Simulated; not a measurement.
# Si4Sn2, r2SCAN: a self-consistent calculation at fixed positions

Program: an electronic-structure code (development build), plane waves with its own PAW datasets. The cell is a known structure type with other elements put in, then strained and with its atoms displaced. It was generated, and needn't be a real material.

## Input

Lengths are in Å, energies in eV and positions fractional. Keys for the starting density, mixing and convergence are left out.

```yaml
crystal:
  lattice:
    - [-0.02206, 3.800981, 0.009153]
    - [3.900402, -0.02206, -0.023123]
    - [1.979157, 1.873632, -6.898762]
  atoms:
    - { symbol: Si, position: [0.396818, 0.449001, 0.166659] }
    - { symbol: Si, position: [0.158661, 0.665673, 0.68849] }
    - { symbol: Si, position: [0.324756, 0.846597, 0.284888] }
    - { symbol: Si, position: [0.573047, 0.584009, 0.851286] }
    - { symbol: Sn, position: [0.986205, 0.023966, 0.993923] }
    - { symbol: Sn, position: [0.769134, 0.229725, 0.495948] }
kpoints:
  mp_grid: { grid: [5, 5, 3], shift: [0.5, 0.0, 0.5] }
magnetization:
  spin_polarized: false
scf:
  occupations: { method: fermi_dirac }
  lower_state_search: "off"
hamiltonian:
  pseudopotentials: { kind: paw }
  xc: r2scan
basis:
  ecutwfc: 500
```

## Result

- Free energy: -14627.6621 eV per cell, -2437.9437 eV per atom (its zero depends on the PAW datasets)
- Energy extrapolated to zero smearing: -14627.6205 eV per cell
- Valence electrons: 44
- k-points at the start of the run: 38
- Spin: not polarised

Electrons near each atom are the smooth valence density's integral over a sphere (radii in Å: Si 1.40, Sn 1.40). The spheres may overlap, only waves up to 11 Å⁻¹ are summed, and the values aren't ionic charges.

| Atom | Electrons |
|---|---|
| Si 1 | 4.15 |
| Si 2 | 3.66 |
| Si 3 | 3.88 |
| Si 4 | 3.97 |
| Sn 5 | 12.40 |
| Sn 6 | 12.22 |

Long-wave Fourier components of the smooth valence density, as its integral over the cell times exp(-iG·r), in electrons:

| h k l | d, Å | Re | Im |
|---|---|---|---|
| 0 0 1 | 6.891 | 1.58 | -0.20 |
| 0 1 1 | 3.764 | 5.25 | 6.22 |
| 0 1 0 | 3.741 | 7.57 | -7.62 |
| 1 0 0 | 3.668 | 7.79 | 6.96 |
| 1 0 1 | 3.660 | 5.01 | -5.87 |
| 0 0 2 | 3.446 | 14.4 | 0.86 |
| 0 1 2 | 2.990 | 9.63 | -9.49 |
| 0 1 -1 | 2.956 | 6.79 | 7.09 |
| 1 0 -1 | 2.935 | 6.77 | -8.06 |
| 1 0 2 | 2.922 | 7.92 | 10.2 |
| 1 -1 0 | 2.738 | 0.06 | 3.81 |
| 1 1 1 | 2.707 | 0.13 | -0.74 |
| 1 -1 -1 | 2.554 | 14.4 | -0.34 |
| 1 -1 1 | 2.534 | 14.5 | 0.56 |

This state isn't known to be the ground state.
